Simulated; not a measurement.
# Er2H4, a composed functional: a self-consistent calculation at fixed positions

Program: an electronic-structure code (development build), plane waves with its own PAW datasets. The cell is a known structure type with other elements put in, then strained and with its atoms displaced. It was generated, and needn't be a real material.

## Input

Lengths are in Å, energies in eV and positions fractional. Keys for the starting density, mixing and convergence are left out.

```yaml
crystal:
  lattice:
    - [-0.019415, 3.287576, 3.447734]
    - [3.635023, -0.061496, 3.489816]
    - [3.561912, 3.256546, 0.011615]
  atoms:
    - { symbol: Er, position: [0.003828, 0.979178, 0.026221] }
    - { symbol: Er, position: [0.255719, 0.262062, 0.258754] }
    - { symbol: H, position: [0.609723, 0.628101, 0.636808] }
    - { symbol: H, position: [0.129393, 0.628542, 0.637219] }
    - { symbol: H, position: [0.656878, 0.58541, 0.148511] }
    - { symbol: H, position: [0.632722, 0.118108, 0.613716] }
kpoints:
  mp_grid: { grid: [5, 5, 5], shift: [0.0, 0.0, 0.0] }
magnetization:
  spin_polarized: false
scf:
  occupations: { method: fermi_dirac }
  lower_state_search: standard
hamiltonian:
  pseudopotentials: { kind: paw }
  xc: { exchange: r2scan, correlation: pbesol }
basis:
  ecutwfc: 500
```

## Result

- Free energy: -24278.1332 eV per cell, -4046.3555 eV per atom (its zero depends on the PAW datasets)
- Energy extrapolated to zero smearing: -24277.7989 eV per cell
- Valence electrons: 48
- k-points at the start of the run: 63
- Spin: not polarised

Electrons near each atom are the smooth valence density's integral over a sphere (radii in Å: Er 1.40, H 0.66). The spheres may overlap, only waves up to 11 Å⁻¹ are summed, and the values aren't ionic charges.

| Atom | Electrons |
|---|---|
| Er 1 | 19.99 |
| Er 2 | 20.00 |
| H 3 | 0.56 |
| H 4 | 0.56 |
| H 5 | 0.56 |
| H 6 | 0.56 |

Long-wave Fourier components of the smooth valence density, as its integral over the cell times exp(-iG·r), in electrons:

| h k l | d, Å | Re | Im |
|---|---|---|---|
| 0 1 0 | 4.052 | 14.1 | -13.5 |
| 1 0 0 | 3.989 | 15.1 | -15.9 |
| 1 1 1 | 3.956 | 18.2 | 14.4 |
| 0 0 1 | 3.942 | 14.3 | -18.3 |
| 0 1 1 | 3.607 | -0.23 | 1.57 |
| 1 1 0 | 3.463 | 0.14 | 3.47 |
| 1 0 1 | 3.302 | 0.18 | -1.57 |
| 1 2 1 | 2.517 | 25.4 | -2.22 |
| 1 0 -1 | 2.479 | 25.4 | 2.11 |
| 1 -1 0 | 2.469 | 25.1 | -1.61 |
| 1 1 2 | 2.404 | 24.3 | -5.30 |
| 0 1 -1 | 2.400 | 24.3 | 3.19 |
| 2 1 1 | 2.379 | 24.3 | -3.62 |
| 0 2 1 | 2.176 | 14.5 | 12.8 |

This state isn't known to be the ground state.
